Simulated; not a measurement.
# Co2Fe2, PBE: a self-consistent calculation at fixed positions

Program: an electronic-structure code (development build), plane waves with its own PAW datasets. The cell is disordered. It was generated, and needn't be a real material.

## Input

Lengths are in Å, energies in eV and positions fractional. Keys for the starting density, mixing and convergence are left out.

```yaml
crystal:
  lattice:
    - [3.838998, -0.319483, 0.702251]
    - [0.410147, 3.576061, -0.490764]
    - [0.362283, 0.227493, 3.806153]
  atoms:
    - { symbol: Co, position: [0.490586, 0.104553, 0.620019] }
    - { symbol: Co, position: [0.887141, 0.612396, 0.618142] }
    - { symbol: Fe, position: [0.494952, 0.576462, 0.211215] }
    - { symbol: Fe, position: [0.080024, 0.082564, 0.205237] }
kpoints:
  mp_grid: { grid: [5, 5, 5], shift: [0.5, 0.0, 0.0] }
magnetization:
  spin_polarized: false
scf:
  occupations: { method: fermi_dirac, width: 0.0423 }
  lower_state_search: "off"
hamiltonian:
  pseudopotentials: { kind: paw }
  xc: pbe
basis:
  ecutwfc: 420
```

## Result

- Free energy: -19210.3279 eV per cell, -4802.5820 eV per atom (its zero depends on the PAW datasets)
- Energy extrapolated to zero smearing: -19210.2991 eV per cell
- Valence electrons: 66
- k-points at the start of the run: 63
- Spin: not polarised

Electrons near each atom are the smooth valence density's integral over a sphere (radii in Å: Co 1.39, Fe 1.40). The spheres may overlap, only waves up to 11 Å⁻¹ are summed, and the values aren't ionic charges.

| Atom | Electrons |
|---|---|
| Co 1 | 16.85 |
| Co 2 | 16.83 |
| Fe 3 | 15.86 |
| Fe 4 | 15.82 |

Long-wave Fourier components of the smooth valence density, as its integral over the cell times exp(-iG·r), in electrons:

| h k l | d, Å | Re | Im |
|---|---|---|---|
| 1 0 0 | 3.773 | -4.92 | 1.66 |
| 0 0 1 | 3.683 | -13.7 | -5.70 |
| 0 1 0 | 3.624 | 0.19 | 0.10 |
| 1 0 1 | 3.079 | -8.69 | -7.92 |
| 0 1 -1 | 2.678 | 0.63 | -1.28 |
| 1 1 0 | 2.646 | -6.39 | -7.00 |
| 1 -1 0 | 2.583 | 8.88 | -13.7 |
| 0 1 1 | 2.498 | -0.43 | -0.05 |
| 1 -1 1 | 2.392 | 29.0 | -10.0 |
| 1 0 -1 | 2.342 | 10.9 | -5.48 |
| 1 1 1 | 2.304 | 1.85 | -33.8 |
| 1 1 -1 | 2.022 | 30.0 | 16.7 |
| 1 -1 -1 | 1.916 | -4.17 | 32.1 |
| 2 0 1 | 1.897 | -17.3 | -13.8 |

This state isn't known to be the ground state.
